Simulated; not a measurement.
# KO2Pr, PBE: a self-consistent calculation at fixed positions

Program: an electronic-structure code (development build), plane waves with its own PAW datasets. The cell matches entry 1527249 of the Crystallography Open Database, at 1.037 times its volume per atom.

## Input

Lengths are in Å, energies in eV and positions fractional. Keys for the starting density, mixing and convergence are left out.

```yaml
crystal:
  lattice:
    - [1.841968, 3.19038, 0.0]
    - [-1.841968, 3.19038, 0.0]
    - [0.0, -2.126917, 6.291708]
  atoms:
    - { symbol: K, position: [0.0, 0.0, 0.0] }
    - { symbol: O, position: [0.23, 0.23, 0.69] }
    - { symbol: O, position: [0.77, 0.77, 0.31] }
    - { symbol: Pr, position: [0.5, 0.5, 0.5] }
kpoints:
  mp_grid: { grid: [6, 6, 3], shift: [0.5, 0.5, 0.0] }
magnetization:
  spin_polarized: false
scf:
  occupations: { method: fermi_dirac }
  lower_state_search: "off"
hamiltonian:
  pseudopotentials: { kind: paw }
  xc: pbe
basis:
  ecutwfc: 420
```

## Result

- Free energy: -9612.1052 eV per cell, -2403.0263 eV per atom (its zero depends on the PAW datasets)
- Energy extrapolated to zero smearing: -9611.8847 eV per cell
- Valence electrons: 34
- k-points at the start of the run: 33
- Spin: not polarised

Electrons near each atom are the smooth valence density's integral over a sphere (radii in Å: K 1.40, O 0.95, Pr 1.40). The spheres may overlap, only waves up to 11 Å⁻¹ are summed, and the values aren't ionic charges.

| Atom | Electrons |
|---|---|
| K 1 | 7.87 |
| O 2 | 5.61 |
| O 3 | 5.61 |
| Pr 4 | 10.47 |

Long-wave Fourier components of the smooth valence density, as its integral over the cell times exp(-iG·r), in electrons:

| h k l | d, Å | Re | Im |
|---|---|---|---|
| 0 0 1 | 6.292 | -7.07 | 0.00 |
| 0 0 2 | 3.146 | 4.42 | 0.00 |
| 0 1 0 | 3.146 | 0.48 | 0.00 |
| 1 0 0 | 3.146 | 0.48 | 0.00 |
| 1 1 -1 | 3.146 | 0.48 | 0.00 |
| 0 1 -1 | 3.022 | 1.89 | 0.00 |
| 1 0 -1 | 3.022 | 1.89 | 0.00 |
| 1 1 0 | 3.022 | 1.89 | 0.00 |
| 0 1 1 | 2.643 | 16.4 | 0.00 |
| 1 0 1 | 2.643 | 16.4 | 0.00 |
| 1 1 -2 | 2.643 | 16.4 | 0.00 |
| 0 1 -2 | 2.437 | 4.49 | 0.00 |
| 1 0 -2 | 2.437 | 4.49 | 0.00 |
| 1 1 1 | 2.437 | 4.49 | 0.00 |

This state isn't known to be the ground state.
